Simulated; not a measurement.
# SiFe2V, r2SCAN +U: a self-consistent calculation at fixed positions

Program: an electronic-structure code (development build), plane waves with its own PAW datasets. The cell is disordered. It was generated, and needn't be a real material.

## Input

Lengths are in Å, energies in eV and positions fractional. Keys for the starting density, mixing and convergence are left out.

```yaml
crystal:
  lattice:
    - [3.882524, 0.456093, 0.280399]
    - [0.65188, 3.860385, 0.290365]
    - [0.120668, 0.103378, 3.388296]
  atoms:
    - { symbol: Si, position: [0.090648, 0.08933, 0.078923] }
    - { symbol: Fe, position: [0.628834, 0.005349, 0.765191] }
    - { symbol: Fe, position: [0.762066, 0.586879, 0.300171] }
    - { symbol: V, position: [0.220838, 0.591537, 0.731137] }
kpoints:
  mp_grid: { grid: [5, 5, 5], shift: [0.5, 0.0, 0.0] }
magnetization:
  spin_polarized: false
scf:
  occupations: { method: fermi_dirac }
  lower_state_search: "off"
hamiltonian:
  pseudopotentials: { kind: paw }
  xc: r2scan
  hubbard:
    projectors: all-electron-ortho-atomic
    sites:
      - { species: Fe, l: d, u_eff: 3.02 }
      - { species: V, l: d, u_eff: 2.9 }
basis:
  ecutwfc: 500
```

## Result

- Free energy: -12516.0637 eV per cell, -3129.0159 eV per atom (its zero depends on the PAW datasets)
- Energy extrapolated to zero smearing: -12515.9972 eV per cell
- Valence electrons: 49
- k-points at the start of the run: 63
- Spin: not polarised

Electrons near each atom are the smooth valence density's integral over a sphere (radii in Å: Si 1.40, Fe 1.40, V 1.40). The spheres may overlap, only waves up to 11 Å⁻¹ are summed, and the values aren't ionic charges.

| Atom | Electrons |
|---|---|
| Si 1 | 4.12 |
| Fe 2 | 16.39 |
| Fe 3 | 16.32 |
| V 4 | 12.68 |

Eigenvalues of the Hubbard occupation matrices (for one spin):

- Fe 2 3d: 0.46 0.68 0.73 0.81 0.85
- Fe 3 3d: 0.58 0.65 0.69 0.80 0.81
- V 4 3d: 0.24 0.28 0.37 0.50 0.59

Long-wave Fourier components of the smooth valence density, as the integral over the cell of the density times exp(-iG·r), in electrons:

| h k l | d, Å | Re | Im |
|---|---|---|---|
| 0 1 0 | 3.751 | -4.70 | 10.5 |
| 1 0 0 | 3.745 | -4.58 | 11.7 |
| 0 0 1 | 3.360 | -2.30 | 8.82 |
| 1 1 0 | 3.113 | -11.0 | 6.03 |
| 0 1 1 | 2.612 | 6.42 | 10.1 |
| 1 0 1 | 2.611 | 8.89 | -8.99 |
| 1 1 1 | 2.458 | -20.9 | 3.62 |
| 0 1 -1 | 2.406 | 3.30 | -14.4 |
| 1 0 -1 | 2.404 | -9.66 | 4.60 |
| 1 -1 0 | 2.347 | -6.84 | 2.97 |
| 1 1 -1 | 2.142 | 20.0 | 0.74 |
| 1 -1 1 | 1.924 | -17.6 | -10.5 |
| 1 -1 -1 | 1.923 | 14.9 | 15.0 |
| 1 2 0 | 1.899 | -2.09 | 6.31 |

This state isn't known to be the ground state. Spin polarisation was switched off, and a magnetic state may lie much lower.
